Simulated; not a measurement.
# Bi4Te2O6, PBE: a self-consistent calculation at fixed positions

Program: an electronic-structure code (development build), plane waves with its own PAW datasets. The cell is a known structure type with other elements put in, then strained and with its atoms displaced. It was generated, and needn't be a real material.

## Input

Lengths are in Å, energies in eV and positions fractional. Keys for the starting density, mixing and convergence are left out.

```yaml
crystal:
  lattice:
    - [6.282605, -0.01828, -0.015159]
    - [-0.032449, 11.104688, 0.005571]
    - [-0.009539, 0.001975, 3.947732]
  atoms:
    - { symbol: Bi, position: [0.189407, 0.547575, 0.987787] }
    - { symbol: Bi, position: [0.81428, 0.44836, 0.013869] }
    - { symbol: Bi, position: [0.812033, 0.053624, 0.014137] }
    - { symbol: Bi, position: [0.175759, 0.948494, 0.974999] }
    - { symbol: Te, position: [0.450767, 0.239914, 0.498061] }
    - { symbol: Te, position: [0.537006, 0.753913, 0.496185] }
    - { symbol: O, position: [0.514143, 0.141295, 0.867096] }
    - { symbol: O, position: [0.486472, 0.864558, 0.8758] }
    - { symbol: O, position: [0.494009, 0.640253, 0.907228] }
    - { symbol: O, position: [0.493145, 0.371483, 0.899247] }
    - { symbol: O, position: [0.725272, 0.247611, 0.41954] }
    - { symbol: O, position: [0.256984, 0.762217, 0.469795] }
kpoints:
  mp_grid: { grid: [3, 2, 5], shift: [0.0, 0.5, 0.0] }
magnetization:
  spin_polarized: false
scf:
  occupations: { method: gaussian, width: 0.0106 }
  lower_state_search: "off"
hamiltonian:
  pseudopotentials: { kind: paw }
  xc: pbe
basis:
  ecutwfc: 420
```

## Result

- Free energy: -66937.4334 eV per cell, -5578.1194 eV per atom (its zero depends on the PAW datasets)
- Energy extrapolated to zero smearing: -66937.4330 eV per cell
- Valence electrons: 128
- k-points at the start of the run: 15
- Spin: not polarised

Electrons near each atom are the smooth valence density's integral over a sphere (radii in Å: Bi 1.40, Te 1.40, O 0.95). The spheres may overlap, only waves up to 11 Å⁻¹ are summed, and the values aren't ionic charges.

| Atom | Electrons |
|---|---|
| Bi 1 | 12.79 |
| Bi 2 | 12.78 |
| Bi 3 | 12.81 |
| Bi 4 | 12.80 |
| Te 5 | 14.76 |
| Te 6 | 14.64 |
| O 7 | 5.75 |
| O 8 | 5.67 |
| O 9 | 5.62 |
| O 10 | 5.57 |
| O 11 | 5.76 |
| O 12 | 5.74 |

Long-wave Fourier components of the smooth valence density, as its integral over the cell times exp(-iG·r), in electrons:

| h k l | d, Å | Re | Im |
|---|---|---|---|
| 0 1 0 | 11.104 | 1.47 | -0.36 |
| 1 0 0 | 6.282 | -29.7 | -1.22 |
| 0 2 0 | 5.552 | -1.82 | 0.11 |
| 1 -1 0 | 5.482 | -18.7 | 0.08 |
| 1 1 0 | 5.454 | 18.3 | 0.46 |
| 1 -2 0 | 4.173 | 37.7 | -0.69 |
| 1 2 0 | 4.148 | 40.9 | 1.89 |
| 0 0 1 | 3.948 | 23.2 | 9.87 |
| 0 1 1 | 3.721 | -4.87 | 0.89 |
| 0 1 -1 | 3.719 | -0.24 | -1.99 |
| 0 3 0 | 3.701 | -5.48 | -1.10 |
| 1 0 -1 | 3.350 | 14.9 | 12.4 |
| 1 0 1 | 3.335 | 24.4 | -9.91 |
| 0 2 1 | 3.219 | 52.4 | 2.72 |

This state isn't known to be the ground state.
